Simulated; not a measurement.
# O2Pa2Br6, PBE: a self-consistent calculation at fixed positions

Program: an electronic-structure code (development build), plane waves with its own PAW datasets. The cell is disordered. It was generated, and needn't be a real material.

## Input

Lengths are in Å, energies in eV and positions fractional. Keys for the starting density, mixing and convergence are left out.

```yaml
crystal:
  lattice:
    - [5.661639, 0.153162, -0.150339]
    - [0.523854, 6.930302, -0.524405]
    - [0.222929, -0.334783, 7.203648]
  atoms:
    - { symbol: O, position: [0.267763, 0.911466, 0.168723] }
    - { symbol: O, position: [0.564414, 0.153652, 0.859669] }
    - { symbol: Pa, position: [0.760035, 0.783754, 0.008629] }
    - { symbol: Pa, position: [0.055002, 0.259911, 0.986287] }
    - { symbol: Br, position: [0.336277, 0.910339, 0.66601] }
    - { symbol: Br, position: [0.02122, 0.111965, 0.42262] }
    - { symbol: Br, position: [0.363301, 0.576502, 0.262878] }
    - { symbol: Br, position: [0.756598, 0.718494, 0.473515] }
    - { symbol: Br, position: [0.169436, 0.53115, 0.636068] }
    - { symbol: Br, position: [0.659885, 0.371323, 0.627406] }
kpoints:
  mp_grid: { grid: [3, 3, 3], shift: [0.5, 0.5, 0.5] }
magnetization:
  spin_polarized: false
scf:
  occupations: { method: fermi_dirac }
  lower_state_search: "off"
hamiltonian:
  pseudopotentials: { kind: paw }
  xc: pbe
basis:
  ecutwfc: 420
```

## Result

- Free energy: -45123.0938 eV per cell, -4512.3094 eV per atom (its zero depends on the PAW datasets)
- Energy extrapolated to zero smearing: -45122.7248 eV per cell
- Valence electrons: 80
- k-points at the start of the run: 14
- Spin: not polarised

Electrons near each atom are the smooth valence density's integral over a sphere (radii in Å: O 0.95, Pa 1.40, Br 1.40). The spheres may overlap, only waves up to 11 Å⁻¹ are summed, and the values aren't ionic charges.

| Atom | Electrons |
|---|---|
| O 1 | 5.33 |
| O 2 | 5.34 |
| Pa 3 | 9.43 |
| Pa 4 | 9.42 |
| Br 5 | 5.97 |
| Br 6 | 5.90 |
| Br 7 | 5.97 |
| Br 8 | 6.01 |
| Br 9 | 5.98 |
| Br 10 | 5.90 |

Long-wave Fourier components of the smooth valence density, as its integral over the cell times exp(-iG·r), in electrons:

| h k l | d, Å | Re | Im |
|---|---|---|---|
| 0 0 1 | 7.163 | 4.34 | 3.92 |
| 0 1 0 | 6.882 | 2.92 | 2.82 |
| 1 0 0 | 5.634 | 2.34 | -1.67 |
| 0 1 -1 | 5.290 | -1.42 | -1.88 |
| 0 1 1 | 4.690 | 14.9 | -4.64 |
| 1 1 0 | 4.603 | -3.28 | -8.28 |
| 1 0 1 | 4.463 | -3.21 | -2.01 |
| 1 0 -1 | 4.395 | 6.54 | 5.78 |
| 1 -1 0 | 4.151 | 2.44 | 3.68 |
| 1 1 -1 | 3.997 | -3.51 | 4.88 |
| 1 1 1 | 3.759 | -14.9 | -4.99 |
| 1 -1 1 | 3.730 | 5.79 | -5.90 |
| 0 0 2 | 3.581 | 8.07 | -4.63 |
| 1 -1 -1 | 3.467 | -3.46 | 11.9 |

This state isn't known to be the ground state.
